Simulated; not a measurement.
# MnCl2, a composed functional: a self-consistent calculation at fixed positions

Program: an electronic-structure code (development build), plane waves with its own PAW datasets. The cell matches entry 9009130 of the Crystallography Open Database, at 1.003 times its volume per atom.

## Input

Lengths are in Å, energies in eV and positions fractional. Keys for the starting density, mixing and convergence are left out.

```yaml
crystal:
  lattice:
    - [3.689566, 0.0, 0.0]
    - [-1.844783, 3.195258, 0.0]
    - [0.0, -2.130169, 5.828964]
  atoms:
    - { symbol: Mn, position: [0.0, 0.0, 0.0], spin: 4.5 }
    - { symbol: Cl, position: [0.25, 0.5, 0.75] }
    - { symbol: Cl, position: [0.75, 0.5, 0.25] }
kpoints:
  mp_grid: { grid: [3, 4, 2], shift: [0, 0, 0] }
magnetization:
  spin_polarized: true
scf:
  occupations: { method: fermi_dirac }
hamiltonian:
  pseudopotentials: { kind: paw }
  xc: { preset: r2scan0, exx: 0.217 }
basis:
  ecutwfc: 500
```

## Result

The hybrid ran on the mesh above. Its free energy and density were then corrected to a 6×6×3 mesh, by adding the change that an r2SCAN run showed between the two meshes.

- Free energy: -6074.9841 eV per cell, -2024.9947 eV per atom (its zero depends on the PAW datasets)
- Valence electrons: 29
- Spin: collinear
- Total spin moment of the cell: about 5.0 μB

Electrons near each atom are the smooth valence density's integral over a sphere (radii in Å: Mn 1.40, Cl 1.28). The spheres may overlap, only waves up to 11 Å⁻¹ are summed, and the values aren't ionic charges. The spin moments are the program's own, from other spheres that don't overlap.

| Atom | Electrons | Spin moment, μB |
|---|---|---|
| Mn 1 | 13.75 | 4.57 |
| Cl 2 | 6.27 | 0.08 |
| Cl 3 | 6.27 | 0.08 |

Long-wave Fourier components of the smooth valence density, as its integral over the cell times exp(-iG·r), in electrons:

| h k l | d, Å | Re | Im |
|---|---|---|---|
| 0 0 1 | 5.829 | 13.1 | 0.00 |
| 0 1 -1 | 3.143 | 10.5 | 0.00 |
| 1 0 0 | 3.143 | 10.5 | 0.00 |
| 1 -1 0 | 3.143 | 10.5 | 0.00 |
| 0 1 0 | 3.001 | 3.24 | 0.00 |
| 1 0 -1 | 3.001 | 3.24 | 0.00 |
| 1 -1 1 | 3.001 | 3.24 | 0.00 |
| 0 0 2 | 2.914 | 3.42 | 0.00 |
| 0 1 -2 | 2.580 | 14.9 | 0.00 |
| 1 0 1 | 2.580 | 14.9 | 0.00 |
| 1 -1 -1 | 2.580 | 14.9 | 0.00 |
| 0 1 1 | 2.359 | 8.68 | 0.00 |
| 1 0 -2 | 2.359 | 8.68 | 0.00 |
| 1 -1 2 | 2.359 | 8.68 | 0.00 |

This state isn't known to be the ground state.
